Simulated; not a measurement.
# Cd2CaSb2, HSE06: a self-consistent calculation at fixed positions

Program: an electronic-structure code (development build), plane waves with its own PAW datasets. The cell is a known structure type with other elements put in, then strained and with its atoms displaced. It was generated, and needn't be a real material.

## Input

Lengths are in Å, energies in eV and positions fractional. Keys for the starting density, mixing and convergence are left out.

```yaml
crystal:
  lattice:
    - [4.560545, -0.066558, 0.096411]
    - [-2.337914, 4.271817, -0.042157]
    - [0.162038, 0.011739, 7.716065]
  atoms:
    - { symbol: Cd, position: [0.330277, 0.61548, 0.619577] }
    - { symbol: Cd, position: [0.716155, 0.368599, 0.355487] }
    - { symbol: Ca, position: [0.961963, 0.934724, 0.002699] }
    - { symbol: Sb, position: [0.321656, 0.653693, 0.261548] }
    - { symbol: Sb, position: [0.645042, 0.300045, 0.741056] }
kpoints:
  mp_grid: { grid: [3, 3, 1], shift: [0, 0, 0] }
magnetization:
  spin_polarized: false
scf:
  occupations: { method: fermi_dirac }
hamiltonian:
  pseudopotentials: { kind: paw }
  xc: hse06
basis:
  ecutwfc: 420
```

## Result

The hybrid ran on the mesh above. Its free energy and density were then corrected to a 5×4×3 mesh, by adding the change that a PBE run showed between the two meshes.

- Free energy: -31313.4358 eV per cell, -6262.6872 eV per atom (its zero depends on the PAW datasets)
- Valence electrons: 80
- k-points at the start of the run: 5
- Spin: not polarised

Electrons near each atom are the smooth valence density's integral over a sphere (radii in Å: Cd 1.40, Ca 1.40, Sb 1.40). The spheres may overlap, only waves up to 11 Å⁻¹ are summed, and the values aren't ionic charges.

| Atom | Electrons |
|---|---|
| Cd 1 | 18.74 |
| Cd 2 | 18.80 |
| Ca 3 | 8.28 |
| Sb 4 | 13.33 |
| Sb 5 | 13.22 |

Long-wave Fourier components of the smooth valence density, as its integral over the cell times exp(-iG·r), in electrons:

| h k l | d, Å | Re | Im |
|---|---|---|---|
| 0 0 1 | 7.711 | -18.0 | -2.05 |
| 0 1 0 | 4.237 | -26.5 | 0.20 |
| 1 -1 0 | 4.061 | -17.5 | 1.80 |
| 1 0 0 | 3.966 | -15.8 | 1.96 |
| 0 0 2 | 3.855 | -17.3 | -0.33 |
| 0 1 1 | 3.720 | 24.1 | 4.98 |
| 0 1 -1 | 3.708 | 18.2 | -0.95 |
| 1 -1 1 | 3.647 | 12.5 | -0.69 |
| 1 0 1 | 3.584 | 17.2 | -2.05 |
| 1 -1 -1 | 3.541 | 16.7 | -8.06 |
| 1 0 -1 | 3.473 | 10.4 | 6.51 |
| 0 1 2 | 2.857 | 29.8 | 6.70 |
| 1 -1 2 | 2.847 | 36.8 | -2.46 |
| 0 1 -2 | 2.846 | -2.23 | 5.56 |

This state isn't known to be the ground state.
